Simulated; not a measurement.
# La2S2O2Ag2, PBE with spin-orbit coupling: a self-consistent calculation at fixed positions

Program: an electronic-structure code (development build), plane waves with its own PAW datasets. The cell matches entry 1509432 of the Crystallography Open Database, at 1.046 times its volume per atom.

## Input

Lengths are in Å, energies in eV and positions fractional. Keys for the starting density, mixing and convergence are left out.

```yaml
crystal:
  lattice:
    - [4.12870504, 0.0, 0.0]
    - [0.0, 4.12870504, 0.0]
    - [0.0, 0.0, 9.20050498]
  atoms:
    - { symbol: La, position: [0.25, 0.25, 0.13612] }
    - { symbol: La, position: [0.75, 0.75, 0.86388] }
    - { symbol: S, position: [0.25, 0.25, 0.69432] }
    - { symbol: S, position: [0.75, 0.75, 0.30568] }
    - { symbol: O, position: [0.75, 0.25, 0.0] }
    - { symbol: O, position: [0.25, 0.75, 0.0] }
    - { symbol: Ag, position: [0.75, 0.25, 0.5] }
    - { symbol: Ag, position: [0.25, 0.75, 0.5] }
kpoints:
  mp_grid: { grid: [4, 4, 2], shift: [0.0, 0.0, 0.0] }
magnetization:
  noncollinear: true
  spin_orbit: true
scf:
  occupations: { method: fermi_dirac }
hamiltonian:
  pseudopotentials: { kind: paw_fr }
  xc: pbe
basis:
  ecutwfc: 420
```

## Result

- Free energy: -30646.5957 eV per cell, -3830.8245 eV per atom (its zero depends on the PAW datasets)
- Energy extrapolated to zero smearing: -30646.5956 eV per cell
- Valence electrons: 84
- k-points at the start of the run: 12
- Spin: spinor wavefunctions, with every site's spin moment under 0.01 μB

Electrons near each atom are the smooth valence density's integral over a sphere (radii in Å: La 1.40, S 1.32, O 0.95, Ag 1.40). The spheres may overlap, only waves up to 11 Å⁻¹ are summed, and the values aren't ionic charges.

| Atom | Electrons |
|---|---|
| La 1 | 8.20 |
| La 2 | 8.20 |
| S 3 | 5.26 |
| S 4 | 5.26 |
| O 5 | 5.68 |
| O 6 | 5.68 |
| Ag 7 | 18.01 |
| Ag 8 | 18.01 |

Long-wave Fourier components of the smooth valence density, as its integral over the cell times exp(-iG·r), in electrons:

| h k l | d, Å | Re | Im |
|---|---|---|---|
| 0 0 1 | 9.200 | -15.5 | 0.00 |
| 0 0 2 | 4.600 | 34.0 | 0.00 |
| 0 1 1 | 3.767 | -1.51 | 0.00 |
| 0 1 -1 | 3.767 | 1.51 | 0.00 |
| 1 0 1 | 3.767 | -1.51 | 0.00 |
| 1 0 -1 | 3.767 | 1.51 | 0.00 |
| 0 1 2 | 3.073 | -11.9 | 0.00 |
| 0 1 -2 | 3.073 | 11.9 | 0.00 |
| 1 0 2 | 3.073 | -11.9 | 0.00 |
| 1 0 -2 | 3.073 | 11.9 | 0.00 |
| 0 0 3 | 3.067 | -18.7 | 0.00 |
| 1 1 0 | 2.919 | 21.1 | 0.00 |
| 1 -1 0 | 2.919 | -21.1 | 0.00 |
| 1 1 1 | 2.783 | -18.3 | 0.00 |

This state isn't known to be the ground state.
